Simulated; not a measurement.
# Eu2O2Nb2, r2SCAN: a self-consistent calculation at fixed positions

Program: an electronic-structure code (development build), plane waves with its own PAW datasets. The cell is a known structure type with other elements put in, at an estimated volume. It was generated, and needn't be a real material.

## Input

Lengths are in Å, energies in eV and positions fractional. Keys for the starting density, mixing and convergence are left out.

```yaml
crystal:
  lattice:
    - [3.588791, 0.0, 0.0]
    - [0.0, 3.588791, 0.0]
    - [0.0, 0.0, 7.330317]
  atoms:
    - { symbol: Eu, position: [0.0, 0.5, 0.145] }
    - { symbol: Eu, position: [0.5, 0.0, 0.855] }
    - { symbol: O, position: [0.0, 0.0, 0.0] }
    - { symbol: O, position: [0.5, 0.5, 0.0] }
    - { symbol: Nb, position: [0.0, 0.5, 0.66] }
    - { symbol: Nb, position: [0.5, 0.0, 0.34] }
kpoints:
  mp_grid: { grid: [5, 5, 3], shift: [0.5, 0.5, 0.5] }
magnetization:
  spin_polarized: false
scf:
  occupations: { method: fermi_dirac }
  lower_state_search: standard
hamiltonian:
  pseudopotentials: { kind: paw }
  xc: r2scan
basis:
  ecutwfc: 500
```

## Result

- Free energy: -27807.7332 eV per cell, -4634.6222 eV per atom (its zero depends on the PAW datasets)
- Energy extrapolated to zero smearing: -27807.5720 eV per cell
- Valence electrons: 72
- k-points at the start of the run: 38 (the crystal's symmetry wasn't imposed)
- Spin: not polarised

Electrons near each atom are the smooth valence density's integral over a sphere (radii in Å: Eu 1.40, O 0.95, Nb 1.40). The spheres may overlap, only waves up to 11 Å⁻¹ are summed, and the values aren't ionic charges.

| Atom | Electrons |
|---|---|
| Eu 1 | 15.64 |
| Eu 2 | 15.64 |
| O 3 | 5.95 |
| O 4 | 5.95 |
| Nb 5 | 11.18 |
| Nb 6 | 11.18 |

Long-wave Fourier components of the smooth valence density, as its integral over the cell times exp(-iG·r), in electrons:

| h k l | d, Å | Re | Im |
|---|---|---|---|
| 0 0 1 | 7.330 | 17.5 | 0.00 |
| 0 0 2 | 3.665 | -2.67 | 0.00 |
| 0 1 1 | 3.223 | 0.00 | 4.11 |
| 0 1 -1 | 3.223 | 0.00 | -4.11 |
| 1 0 1 | 3.223 | 0.00 | -4.06 |
| 1 0 -1 | 3.223 | 0.00 | 4.06 |
| 0 1 2 | 2.564 | 0.00 | 26.0 |
| 0 1 -2 | 2.564 | 0.00 | -26.0 |
| 1 0 2 | 2.564 | 0.00 | -26.0 |
| 1 0 -2 | 2.564 | 0.00 | 26.0 |
| 1 1 0 | 2.538 | -19.0 | 0.00 |
| 1 -1 0 | 2.538 | -19.0 | 0.00 |
| 0 0 3 | 2.443 | 4.02 | 0.00 |
| 1 1 1 | 2.398 | 3.66 | 0.00 |

This state isn't known to be the ground state.
